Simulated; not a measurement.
# S6Cs2Ag2, HSE06: a self-consistent calculation at fixed positions

Program: an electronic-structure code (development build), plane waves with its own PAW datasets. The cell is a known structure type with other elements put in, then strained and with its atoms displaced. It was generated, and needn't be a real material.

## Input

Lengths are in Å, energies in eV and positions fractional. Keys for the starting density, mixing and convergence are left out.

```yaml
crystal:
  lattice:
    - [0.099111, 7.067106, -0.024364]
    - [7.274022, 0.099111, 0.036336]
    - [3.659338, 3.601366, -5.256796]
  atoms:
    - { symbol: S, position: [0.218919, 0.212456, 0.008515] }
    - { symbol: S, position: [0.232782, 0.808389, 0.984537] }
    - { symbol: S, position: [0.804783, 0.783341, 0.006418] }
    - { symbol: S, position: [0.764179, 0.190905, 0.029298] }
    - { symbol: Cs, position: [0.762287, 0.27457, 0.49754] }
    - { symbol: Cs, position: [0.237362, 0.742221, 0.504736] }
    - { symbol: Ag, position: [0.509831, 0.520829, 0.981813] }
    - { symbol: Ag, position: [0.988293, 0.992779, 0.997053] }
    - { symbol: S, position: [0.299262, 0.323668, 0.409097] }
    - { symbol: S, position: [0.731671, 0.725184, 0.575592] }
kpoints:
  mp_grid: { grid: [2, 2, 2], shift: [0, 0, 0] }
magnetization:
  spin_polarized: false
scf:
  occupations: { method: fermi_dirac }
hamiltonian:
  pseudopotentials: { kind: paw }
  xc: hse06
basis:
  ecutwfc: 420
```

## Result

The hybrid ran on the mesh above. Its free energy and density were then corrected to a 3×3×4 mesh, by adding the change that a PBE run showed between the two meshes.

- Free energy: -31948.7722 eV per cell, -3194.8772 eV per atom (its zero depends on the PAW datasets)
- Valence electrons: 92
- k-points at the start of the run: 8
- Spin: not polarised

Electrons near each atom are the smooth valence density's integral over a sphere (radii in Å: S 1.32, Cs 1.40, Ag 1.40). The spheres may overlap, only waves up to 11 Å⁻¹ are summed, and the values aren't ionic charges.

| Atom | Electrons |
|---|---|
| S 1 | 5.06 |
| S 2 | 5.23 |
| S 3 | 5.53 |
| S 4 | 5.27 |
| Cs 5 | 6.70 |
| Cs 6 | 6.70 |
| Ag 7 | 18.29 |
| Ag 8 | 19.05 |
| S 9 | 5.17 |
| S 10 | 5.28 |

Long-wave Fourier components of the smooth valence density, as its integral over the cell times exp(-iG·r), in electrons:

| h k l | d, Å | Re | Im |
|---|---|---|---|
| 0 1 0 | 6.012 | 1.49 | 3.49 |
| 0 1 1 | 5.954 | 3.20 | 1.31 |
| 1 0 1 | 5.885 | 1.03 | 0.46 |
| 1 0 0 | 5.847 | 2.45 | 2.29 |
| 0 0 1 | 5.263 | 30.4 | 1.02 |
| 1 1 1 | 5.139 | 30.4 | 0.37 |
| 1 -1 0 | 4.998 | 30.3 | 0.58 |
| 1 1 0 | 3.680 | 31.0 | 0.50 |
| 1 1 2 | 3.673 | 31.4 | 3.54 |
| 1 -1 1 | 3.646 | 31.9 | 2.34 |
| 0 2 1 | 3.636 | 30.8 | -2.88 |
| 1 -1 -1 | 3.602 | 30.4 | -0.67 |
| 2 0 1 | 3.533 | 30.1 | 2.47 |
| 0 1 -1 | 3.173 | 9.27 | 2.85 |

This state isn't known to be the ground state.
